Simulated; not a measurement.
# Ho4InGe4Co2, PBE: a self-consistent calculation at fixed positions

Program: an electronic-structure code (development build), plane waves with its own PAW datasets. The cell is a slab in vacuum. It was generated, and needn't be a real material.

## Input

Lengths are in Å, energies in eV and positions fractional. Keys for the starting density, mixing and convergence are left out.

```yaml
crystal:
  lattice:
    - [4.198638, 0.0, 0.0]
    - [-2.137817, -7.666412, 0.0]
    - [0.0, 0.0, 17.357356]
  atoms:
    - { symbol: Ho, position: [0.477363, 0.016835, 0.201546] }
    - { symbol: Ho, position: [0.277275, 0.571705, 0.292968] }
    - { symbol: Ho, position: [0.615717, 0.275183, 0.038942] }
    - { symbol: Ho, position: [0.280434, 0.609815, 0.088161] }
    - { symbol: In, position: [0.972399, 0.940324, 0.058044] }
    - { symbol: Ge, position: [0.635097, 0.34741, 0.33431] }
    - { symbol: Ge, position: [0.121421, 0.289746, 0.164894] }
    - { symbol: Ge, position: [0.864099, 0.720464, 0.192475] }
    - { symbol: Ge, position: [0.910494, 0.880804, 0.317481] }
    - { symbol: Co, position: [0.696371, 0.39348, 0.200984] }
    - { symbol: Co, position: [0.046813, 0.185825, 0.311119] }
kpoints:
  mp_grid: { grid: [5, 3, 1], shift: [0.5, 0.0, 0.0] }
magnetization:
  spin_polarized: false
scf:
  occupations: { method: fermi_dirac }
  lower_state_search: "off"
hamiltonian:
  pseudopotentials: { kind: paw }
  xc: pbe
basis:
  ecutwfc: 420
```

## Result

- Free energy: -78299.9880 eV per cell, -7118.1807 eV per atom (its zero depends on the PAW datasets)
- Energy extrapolated to zero smearing: -78298.5517 eV per cell
- Valence electrons: 187
- k-points at the start of the run: 8
- Spin: not polarised

Electrons near each atom are the smooth valence density's integral over a sphere (radii in Å: Ho 1.40, In 1.40, Ge 1.40, Co 1.39). The spheres may overlap, only waves up to 11 Å⁻¹ are summed, and the values aren't ionic charges.

| Atom | Electrons |
|---|---|
| Ho 1 | 19.01 |
| Ho 2 | 19.03 |
| Ho 3 | 18.97 |
| Ho 4 | 19.00 |
| In 5 | 11.46 |
| Ge 6 | 13.04 |
| Ge 7 | 13.27 |
| Ge 8 | 13.20 |
| Ge 9 | 12.94 |
| Co 10 | 16.99 |
| Co 11 | 16.58 |

Long-wave Fourier components of the smooth valence density, as its integral over the cell times exp(-iG·r), in electrons:

| h k l | d, Å | Re | Im |
|---|---|---|---|
| 0 0 1 | 17.357 | 48.1 | -141 |
| 0 0 2 | 8.679 | -54.6 | -33.1 |
| 0 1 0 | 7.666 | -14.9 | -22.5 |
| 0 1 1 | 7.013 | -17.6 | 7.69 |
| 0 1 -1 | 7.013 | 9.97 | -16.3 |
| 0 0 3 | 5.786 | 18.1 | 8.08 |
| 0 1 2 | 5.746 | 8.18 | 5.88 |
| 0 1 -2 | 5.746 | 0.69 | -3.29 |
| 0 1 3 | 4.618 | 1.55 | -7.51 |
| 0 1 -3 | 4.618 | -1.20 | -14.2 |
| 0 0 4 | 4.339 | 7.05 | -36.7 |
| 1 -1 0 | 4.055 | -1.71 | -4.41 |
| 1 0 0 | 4.044 | 2.14 | 2.88 |
| 1 -1 1 | 3.948 | -11.8 | -9.09 |

This state isn't known to be the ground state.
